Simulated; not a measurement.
# Rh4O2, a composed functional: a self-consistent calculation at fixed positions

Program: an electronic-structure code (development build), plane waves with its own PAW datasets. The cell is a known structure type with other elements put in, at an estimated volume. It was generated, and needn't be a real material.

## Input

Lengths are in Å, energies in eV and positions fractional. Keys for the starting density, mixing and convergence are left out.

```yaml
crystal:
  lattice:
    - [0.0, 3.199959, 3.199959]
    - [3.199959, 0.0, 3.199959]
    - [3.199959, 3.199959, 0.0]
  atoms:
    - { symbol: Rh, position: [0.625, 0.625, 0.625] }
    - { symbol: Rh, position: [0.125, 0.625, 0.625] }
    - { symbol: Rh, position: [0.625, 0.625, 0.125] }
    - { symbol: Rh, position: [0.625, 0.125, 0.625] }
    - { symbol: O, position: [0.0, 0.0, 0.0] }
    - { symbol: O, position: [0.25, 0.25, 0.25] }
kpoints:
  mp_grid: { grid: [3, 3, 3], shift: [0, 0, 0] }
magnetization:
  spin_polarized: false
scf:
  occupations: { method: fermi_dirac }
hamiltonian:
  pseudopotentials: { kind: paw }
  xc: { exchange: pbesol, correlation: pbesol, exx: { coeff: 0.408 } }
basis:
  ecutwfc: 420
```

## Result

The hybrid ran on the mesh above. Its free energy and density were then corrected to a 5×5×5 mesh, by adding the change that a PBEsol run showed between the two meshes.

- Free energy: -26589.5781 eV per cell, -4431.5964 eV per atom (its zero depends on the PAW datasets)
- Valence electrons: 80
- k-points at the start of the run: 4
- Spin: not polarised

Electrons near each atom are the smooth valence density's integral over a sphere (radii in Å: Rh 1.40, O 0.95). The spheres may overlap, only waves up to 11 Å⁻¹ are summed, and the values aren't ionic charges.

| Atom | Electrons |
|---|---|
| Rh 1 | 17.39 |
| Rh 2 | 17.39 |
| Rh 3 | 17.39 |
| Rh 4 | 17.39 |
| O 5 | 5.42 |
| O 6 | 5.42 |

Long-wave Fourier components of the smooth valence density, as its integral over the cell times exp(-iG·r), in electrons:

| h k l | d, Å | Re | Im |
|---|---|---|---|
| 0 0 1 | 3.695 | -12.5 | 12.5 |
| 0 1 0 | 3.695 | -12.5 | 12.5 |
| 1 0 0 | 3.695 | -12.5 | 12.5 |
| 1 1 1 | 3.695 | -12.5 | -12.5 |
| 0 1 -1 | 2.263 | 6.89 | 0.00 |
| 1 0 -1 | 2.263 | 6.89 | 0.00 |
| 1 1 2 | 2.263 | 6.89 | 0.00 |
| 1 2 1 | 2.263 | 6.89 | 0.00 |
| 1 -1 0 | 2.263 | 6.89 | 0.00 |
| 2 1 1 | 2.263 | 6.89 | 0.00 |
| 0 1 2 | 1.930 | 11.7 | 11.7 |
| 0 2 1 | 1.930 | 11.7 | 11.7 |
| 1 0 2 | 1.930 | 11.7 | 11.7 |
| 1 2 2 | 1.930 | 11.7 | -11.7 |

This state isn't known to be the ground state.
